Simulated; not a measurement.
# TaSiGe3, r2SCAN with spin-orbit coupling: a self-consistent calculation at fixed positions

Program: an electronic-structure code (development build), plane waves with its own PAW datasets. The cell is a known structure type with other elements put in, then strained and with its atoms displaced. It was generated, and needn't be a real material.

## Input

Lengths are in Å, energies in eV and positions fractional. Keys for the starting density, mixing and convergence are left out.

```yaml
crystal:
  lattice:
    - [-0.030581, 4.230314, 0.014564]
    - [4.283073, -0.030581, 0.008408]
    - [2.116643, 2.083233, -4.653006]
  atoms:
    - { symbol: Ta, position: [0.998298, 0.009773, 0.000598] }
    - { symbol: Si, position: [0.69738, 0.646827, 0.667939] }
    - { symbol: Ge, position: [0.41521, 0.435362, 0.144883] }
    - { symbol: Ge, position: [0.745631, 0.259822, 0.493479] }
    - { symbol: Ge, position: [0.259275, 0.747318, 0.489831] }
kpoints:
  mp_grid: { grid: [5, 5, 4], shift: [0.5, 0.5, 0.0] }
magnetization:
  noncollinear: true
  spin_orbit: true
scf:
  occupations: { method: gaussian, width: 0.0103 }
hamiltonian:
  pseudopotentials: { kind: paw_fr }
  xc: r2scan
basis:
  ecutwfc: 500
```

## Result

- Free energy: -23454.0123 eV per cell, -4690.8025 eV per atom (its zero depends on the PAW datasets)
- Energy extrapolated to zero smearing: -23454.0122 eV per cell
- Valence electrons: 59
- k-points at the start of the run: 51
- Spin: spinor wavefunctions, with every site's spin moment under 0.01 μB

Electrons near each atom are the smooth valence density's integral over a sphere (radii in Å: Ta 1.40, Si 1.40, Ge 1.40). The spheres may overlap, only waves up to 11 Å⁻¹ are summed, and the values aren't ionic charges.

| Atom | Electrons |
|---|---|
| Ta 1 | 10.85 |
| Si 2 | 4.15 |
| Ge 3 | 13.31 |
| Ge 4 | 13.32 |
| Ge 5 | 13.35 |

Long-wave Fourier components of the smooth valence density, as its integral over the cell times exp(-iG·r), in electrons:

| h k l | d, Å | Re | Im |
|---|---|---|---|
| 0 0 1 | 4.664 | -7.96 | -8.45 |
| 0 1 0 | 3.898 | -3.79 | -3.33 |
| 0 1 1 | 3.886 | -0.94 | 3.05 |
| 1 0 0 | 3.863 | -2.69 | -3.69 |
| 1 0 1 | 3.842 | -2.46 | 2.71 |
| 1 -1 0 | 3.031 | -2.13 | 1.19 |
| 1 1 1 | 2.988 | -2.11 | -0.45 |
| 1 -1 -1 | 2.544 | 26.6 | 6.79 |
| 1 -1 1 | 2.539 | 28.6 | -4.18 |
| 1 1 0 | 2.525 | 27.3 | 5.62 |
| 0 1 -1 | 2.521 | 3.93 | -8.66 |
| 1 0 -1 | 2.514 | 5.42 | -8.71 |
| 0 1 2 | 2.511 | 3.16 | 8.19 |
| 1 1 2 | 2.507 | 27.6 | -5.33 |

This state isn't known to be the ground state.
